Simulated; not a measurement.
# F6CrHg, r2SCAN with spin-orbit coupling: a self-consistent calculation at fixed positions

Program: an electronic-structure code (development build), plane waves with its own PAW datasets. The cell is a crystal's, with a point defect. It was generated, and needn't be a real material.

## Input

Lengths are in Å, energies in eV and positions fractional. Keys for the starting density, mixing and convergence are left out.

```yaml
crystal:
  lattice:
    - [5.095942, -0.07213, 0.003893]
    - [-2.610438, 4.446887, -0.043708]
    - [0.045254, -2.985259, 4.514345]
  atoms:
    - { symbol: F, position: [0.20881, 0.808453, 0.789397] }
    - { symbol: F, position: [0.915823, 0.143775, 0.742689] }
    - { symbol: F, position: [0.621078, 0.517332, 0.713202] }
    - { symbol: F, position: [0.771991, 0.164182, 0.229195] }
    - { symbol: F, position: [0.095457, 0.853472, 0.20597] }
    - { symbol: Cr, position: [0.400266, 0.499121, 0.231819] }
    - { symbol: F, position: [0.006878, 0.034869, 0.020893] }
    - { symbol: Hg, position: [0.45767, 0.992346, 0.500031] }
kpoints:
  mp_grid: { grid: [4, 5, 4], shift: [0.0, 0.5, 0.5] }
magnetization:
  noncollinear: true
  spin_orbit: true
scf:
  occupations: { method: cold, width: 0.0151 }
hamiltonian:
  pseudopotentials: { kind: paw_fr }
  xc: r2scan
total_charge: 1
basis:
  ecutwfc: 500
```

## Result

- Free energy: -22031.1998 eV per cell, -2753.9000 eV per atom (its zero depends on the PAW datasets)
- Energy extrapolated to zero smearing: -22031.1998 eV per cell
- Valence electrons: 75
- k-points at the start of the run: 40
- Spin: spinor wavefunctions, with every site's spin moment under 0.01 μB

Electrons near each atom are the smooth valence density's integral over a sphere (radii in Å: F 0.96, Cr 1.40, Hg 1.40). The spheres may overlap, only waves up to 11 Å⁻¹ are summed, and the values aren't ionic charges.

| Atom | Electrons |
|---|---|
| F 1 | 6.52 |
| F 2 | 6.55 |
| F 3 | 6.64 |
| F 4 | 6.52 |
| F 5 | 6.61 |
| Cr 6 | 13.23 |
| F 7 | 6.52 |
| Hg 8 | 18.85 |

Long-wave Fourier components of the smooth valence density, as its integral over the cell times exp(-iG·r), in electrons:

| h k l | d, Å | Re | Im |
|---|---|---|---|
| 0 0 1 | 4.486 | -6.07 | -5.46 |
| 1 -1 0 | 4.225 | -4.07 | 0.70 |
| 0 1 -1 | 4.214 | -5.22 | -3.11 |
| 1 0 0 | 4.136 | -8.78 | -6.55 |
| 1 -1 1 | 3.740 | 22.7 | -0.58 |
| 1 0 -1 | 3.672 | 25.8 | -4.17 |
| 0 1 0 | 3.655 | 16.0 | 0.68 |
| 0 1 -2 | 2.700 | 20.7 | -1.70 |
| 1 -1 -1 | 2.673 | 9.77 | 5.57 |
| 1 0 1 | 2.652 | 12.8 | 3.44 |
| 1 -2 1 | 2.578 | -5.20 | 4.47 |
| 2 -1 0 | 2.547 | -0.82 | 2.47 |
| 1 1 -1 | 2.515 | 3.33 | 7.79 |
| 1 -1 2 | 2.316 | -8.77 | -9.49 |

A later search on this cell and these settings reached a state 359 meV per atom lower, so the state above isn't the ground state.
